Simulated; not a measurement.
# Pt2MnSiTe4, ωPBEh: a self-consistent calculation at fixed positions

Program: an electronic-structure code (development build), plane waves with its own PAW datasets. The cell is a known structure type with other elements put in, at an estimated volume. It was generated, and needn't be a real material.

## Input

Lengths are in Å, energies in eV and positions fractional. Keys for the starting density, mixing and convergence are left out.

```yaml
crystal:
  lattice:
    - [-3.959798, 3.959798, 3.282781]
    - [3.959798, -3.959798, 3.282781]
    - [3.959798, 3.959798, -3.282781]
  atoms:
    - { symbol: Pt, position: [0.5, 0.0, 0.5] }
    - { symbol: Pt, position: [0.0, 0.5, 0.5] }
    - { symbol: Mn, position: [0.5, 0.5, 0.0] }
    - { symbol: Si, position: [0.0, 0.0, 0.0] }
    - { symbol: Te, position: [0.40448, 0.40448, 0.34576] }
    - { symbol: Te, position: [0.59552, 0.94128, 0.0] }
    - { symbol: Te, position: [0.05872, 0.05872, 0.65424] }
    - { symbol: Te, position: [0.94128, 0.59552, 0.0] }
kpoints:
  mp_grid: { grid: [2, 2, 2], shift: [0, 0, 0] }
magnetization:
  spin_polarized: false
scf:
  occupations: { method: fermi_dirac }
hamiltonian:
  pseudopotentials: { kind: paw }
  xc: wpbeh
basis:
  ecutwfc: 420
```

## Result

The hybrid ran on the mesh above. Its free energy and density were then corrected to a 4×4×3 mesh, by adding the change that a PBE run showed between the two meshes.

- Free energy: -57481.0665 eV per cell, -7185.1333 eV per atom (its zero depends on the PAW datasets)
- Valence electrons: 119
- k-points at the start of the run: 4
- Spin: not polarised

Electrons near each atom are the smooth valence density's integral over a sphere (radii in Å: Pt 1.40, Mn 1.40, Si 1.40, Te 1.40). The spheres may overlap, only waves up to 11 Å⁻¹ are summed, and the values aren't ionic charges.

| Atom | Electrons |
|---|---|
| Pt 1 | 16.62 |
| Pt 2 | 16.62 |
| Mn 3 | 14.32 |
| Si 4 | 3.62 |
| Te 5 | 14.09 |
| Te 6 | 14.09 |
| Te 7 | 14.09 |
| Te 8 | 14.09 |

Long-wave Fourier components of the smooth valence density, as its integral over the cell times exp(-iG·r), in electrons:

| h k l | d, Å | Re | Im |
|---|---|---|---|
| 0 0 1 | 5.600 | -3.41 | 0.00 |
| 1 -1 0 | 5.600 | -3.41 | 0.00 |
| 0 1 0 | 5.054 | -7.71 | 0.00 |
| 0 1 -1 | 5.054 | -7.71 | 0.00 |
| 1 0 0 | 5.054 | -7.71 | 0.00 |
| 1 0 -1 | 5.054 | -7.71 | 0.00 |
| 1 -1 1 | 3.960 | 14.8 | 0.00 |
| 1 -1 -1 | 3.960 | 14.8 | 0.00 |
| 1 1 -1 | 3.283 | -3.45 | 0.00 |
| 0 1 1 | 3.117 | -10.6 | 28.1 |
| 0 1 -2 | 3.117 | -10.6 | 28.1 |
| 1 0 1 | 3.117 | -10.6 | 28.1 |
| 1 0 -2 | 3.117 | -10.6 | 28.1 |
| 1 -2 0 | 3.117 | -10.6 | 28.1 |

This state isn't known to be the ground state.
